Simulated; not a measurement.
# BaNiY2O5, r2SCAN +U: a self-consistent calculation at fixed positions

Program: an electronic-structure code (development build), plane waves with its own PAW datasets. The cell is a slab in vacuum. It was generated, and needn't be a real material.

## Input

Lengths are in Å, energies in eV and positions fractional. Keys for the starting density, mixing and convergence are left out.

```yaml
crystal:
  lattice:
    - [3.797485, 0.0, 0.0]
    - [-1.773732, -9.958489, 0.0]
    - [0.0, 0.0, 15.165004]
  atoms:
    - { symbol: Ba, position: [0.826364, 0.708174, 0.138558] }
    - { symbol: Ni, position: [0.465575, 0.960498, 0.019518] }
    - { symbol: "Y", position: [0.6832, 0.353453, 0.113002] }
    - { symbol: "Y", position: [0.052639, 0.076295, 0.147917] }
    - { symbol: O, position: [0.437429, 0.923903, 0.174913] }
    - { symbol: O, position: [0.581717, 0.156148, 0.068203] }
    - { symbol: O, position: [0.218494, 0.484402, 0.092973] }
    - { symbol: O, position: [0.162475, 0.284908, 0.184062] }
    - { symbol: O, position: [0.997105, 0.94994, 0.01988] }
kpoints:
  mp_grid: { grid: [5, 2, 1], shift: [0.0, 0.0, 0.0] }
magnetization:
  spin_polarized: true
scf:
  occupations: { method: fermi_dirac }
hamiltonian:
  pseudopotentials: { kind: paw }
  xc: r2scan
  hubbard:
    projectors: all-electron-ortho-atomic
    sites: [{ species: Ni, l: d, u_eff: 3.62 }]
basis:
  ecutwfc: 500
```

## Result

- Free energy: -22379.2329 eV per cell, -2486.5814 eV per atom (its zero depends on the PAW datasets)
- Energy extrapolated to zero smearing: -22379.2328 eV per cell
- Valence electrons: 80
- k-points at the start of the run: 6
- Spin: collinear
- Total spin moment of the cell: about 2.0 μB

Electrons near each atom are the smooth valence density's integral over a sphere (radii in Å: Ba 1.40, Ni 1.38, Y 1.40, O 0.95). The spheres may overlap, only waves up to 11 Å⁻¹ are summed, and the values aren't ionic charges. The spin moments are the program's own, from other spheres that don't overlap.

| Atom | Electrons | Spin moment, μB |
|---|---|---|
| Ba 1 | 7.31 | 0.00 |
| Ni 2 | 17.65 | 1.55 |
| Y 3 | 9.05 | 0.00 |
| Y 4 | 8.97 | 0.00 |
| O 5 | 5.58 | 0.09 |
| O 6 | 5.74 | 0.07 |
| O 7 | 5.60 | 0.01 |
| O 8 | 5.71 | 0.00 |
| O 9 | 5.75 | 0.02 |

Eigenvalues of the Hubbard occupation matrices (spin up; spin down):

- Ni 2 3d: 0.97 0.99 1.00 1.00 1.00; 0.10 0.18 0.99 0.99 1.00

Long-wave Fourier components of the smooth valence density, as its integral over the cell times exp(-iG·r), in electrons:

| h k l | d, Å | Re | Im |
|---|---|---|---|
| 0 0 1 | 15.165 | 59.6 | -42.0 |
| 0 1 0 | 9.959 | 24.4 | -6.81 |
| 0 1 1 | 8.324 | 14.2 | -9.13 |
| 0 1 -1 | 8.324 | 28.3 | 2.42 |
| 0 0 2 | 7.582 | 18.3 | -50.9 |
| 0 1 2 | 6.033 | 7.25 | -2.35 |
| 0 1 -2 | 6.033 | 24.2 | 9.44 |
| 0 0 3 | 5.055 | -7.70 | -28.9 |
| 0 2 0 | 4.979 | 17.0 | 11.9 |
| 0 2 1 | 4.731 | 21.7 | 8.93 |
| 0 2 -1 | 4.731 | 14.2 | 10.4 |
| 0 1 3 | 4.508 | 9.62 | 5.85 |
| 0 1 -3 | 4.508 | 19.3 | 10.0 |
| 0 2 2 | 4.162 | 22.3 | 1.85 |

This state isn't known to be the ground state.
